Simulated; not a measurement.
# N3Co2Sr, a composed functional: a self-consistent calculation at fixed positions

Program: an electronic-structure code (development build), plane waves with its own PAW datasets. The cell is a known structure type with other elements put in, at an estimated volume. It was generated, and needn't be a real material.

## Input

Lengths are in Å, energies in eV and positions fractional. Keys for the starting density, mixing and convergence are left out.

```yaml
crystal:
  lattice:
    - [3.96260339, 0.0, 0.0]
    - [1.98130169, -5.82748531, 0.0]
    - [0.0, 0.0, -3.52040945]
  atoms:
    - { symbol: "N", position: [0.5, 0.0, 0.0] }
    - { symbol: Co, position: [0.3342, 0.3316, 0.0] }
    - { symbol: Co, position: [0.6658, 0.6684, 0.0] }
    - { symbol: "N", position: [0.1699, 0.6602, 0.0] }
    - { symbol: "N", position: [0.8301, 0.3398, 0.0] }
    - { symbol: Sr, position: [0.0, 0.0, 0.5] }
kpoints:
  mp_grid: { grid: [3, 2, 4], shift: [0, 0, 0] }
magnetization:
  spin_polarized: false
scf:
  occupations: { method: fermi_dirac }
hamiltonian:
  pseudopotentials: { kind: paw }
  xc:
    exchange: pbe
    correlation: pbe
    exx: { coeff: 0.467, omega: 0.139 }
basis:
  ecutwfc: 420
```

## Result

The hybrid ran on the mesh above. Its free energy and density were then corrected to a 5×3×5 mesh, by adding the change that a PBE run showed between the two meshes.

- Free energy: -14941.2043 eV per cell, -2490.2007 eV per atom (its zero depends on the PAW datasets)
- Valence electrons: 59
- k-points at the start of the run: 12
- Spin: not polarised

Electrons near each atom are the smooth valence density's integral over a sphere (radii in Å: N 1.02, Co 1.39, Sr 1.40). The spheres may overlap, only waves up to 11 Å⁻¹ are summed, and the values aren't ionic charges.

| Atom | Electrons |
|---|---|
| N 1 | 4.81 |
| Co 2 | 17.10 |
| Co 3 | 17.10 |
| N 4 | 4.81 |
| N 5 | 4.81 |
| Sr 6 | 8.16 |

Long-wave Fourier components of the smooth valence density, as its integral over the cell times exp(-iG·r), in electrons:

| h k l | d, Å | Re | Im |
|---|---|---|---|
| 0 1 0 | 5.827 | -7.64 | 0.00 |
| 1 0 0 | 3.752 | -8.03 | 0.00 |
| 1 1 0 | 3.752 | -8.03 | 0.00 |
| 0 0 1 | 3.520 | 32.8 | 0.00 |
| 0 1 1 | 3.013 | -17.0 | 0.00 |
| 0 1 -1 | 3.013 | -17.0 | 0.00 |
| 0 2 0 | 2.914 | -7.55 | 0.00 |
| 1 -1 0 | 2.774 | 18.5 | 0.00 |
| 1 2 0 | 2.774 | 18.5 | 0.00 |
| 1 0 1 | 2.567 | -15.4 | 0.00 |
| 1 0 -1 | 2.567 | -15.4 | 0.00 |
| 1 1 1 | 2.567 | -15.4 | 0.00 |
| 1 1 -1 | 2.567 | -15.4 | 0.00 |
| 0 2 1 | 2.245 | -13.6 | 0.00 |

This state isn't known to be the ground state.
